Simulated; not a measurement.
# GdAs, LDA +U with spin-orbit coupling: a self-consistent calculation at fixed positions

Program: an electronic-structure code (development build), plane waves with its own PAW datasets. The cell is a known structure type with other elements put in, at an estimated volume, with no exact symmetry. It was generated, and needn't be a real material.

## Input

Lengths are in Å, energies in eV and positions fractional. Keys for the starting density, mixing and convergence are left out.

```yaml
crystal:
  lattice:
    - [0.0, 2.87213952, 2.87213952]
    - [2.87213952, 0.0, 2.87213952]
    - [2.87213952, 2.87213952, 0.0]
  atoms:
    - { symbol: Gd, position: [0.971742398, 0.983299131, 0.013037358] }
    - { symbol: As, position: [0.501230326, 0.526427566, 0.49836658] }
kpoints:
  mp_grid: { grid: [5, 5, 5], shift: [0.0, 0.0, 0.0] }
magnetization:
  noncollinear: true
  spin_orbit: true
scf:
  occupations: { method: fermi_dirac, width: 0.0524 }
hamiltonian:
  pseudopotentials: { kind: paw_fr }
  xc: lda
  hubbard:
    projectors: all-electron-ortho-atomic
    sites: [{ species: Gd, l: f, u: 3.16, j: 0.88 }]
basis:
  ecutwfc: 420
```

## Result

- Free energy: -13909.5197 eV per cell, -6954.7599 eV per atom (its zero depends on the PAW datasets)
- Energy extrapolated to zero smearing: -13909.4938 eV per cell
- Valence electrons: 33
- k-points at the start of the run: 63
- Spin: spinor wavefunctions, with every site's spin moment under 0.01 μB

Electrons near each atom are the smooth valence density's integral over a sphere (radii in Å: Gd 1.40, As 1.40). The spheres may overlap, only waves up to 11 Å⁻¹ are summed, and the values aren't ionic charges.

| Atom | Electrons |
|---|---|
| Gd 1 | 15.88 |
| As 2 | 14.29 |

Eigenvalues of the Hubbard occupation matrices (spin and orbital together):

- Gd 1 4f: 0.00 0.00 0.01 0.01 0.01 0.01 0.64 0.64 0.99 0.99 0.99 0.99 1.00 1.00

Long-wave Fourier components of the smooth valence density, as the integral over the cell of the density times exp(-iG·r), in electrons:

| h k l | d, Å | Re | Im |
|---|---|---|---|
| 1 1 1 | 3.317 | 0.47 | 4.04 |
| 0 0 1 | 3.317 | 0.52 | -1.04 |
| 0 1 0 | 3.317 | 0.64 | 2.99 |
| 1 0 0 | 3.317 | 0.38 | 2.10 |
| 0 1 1 | 2.872 | 19.8 | -1.30 |
| 1 0 1 | 2.872 | 19.9 | 0.98 |
| 1 1 0 | 2.872 | 19.3 | 1.08 |
| 1 2 1 | 2.031 | 13.2 | -0.33 |
| 2 1 1 | 2.031 | 13.4 | 1.25 |
| 0 1 -1 | 2.031 | 13.7 | -0.02 |
| 1 0 -1 | 2.031 | 13.7 | 1.59 |
| 1 1 2 | 2.031 | 13.8 | -0.31 |
| 1 -1 0 | 2.031 | 13.8 | 1.63 |
| 0 2 1 | 1.732 | -0.70 | 2.58 |

A later search on this cell and these settings reached a state 1932 meV per atom lower, so the state above isn't the ground state.
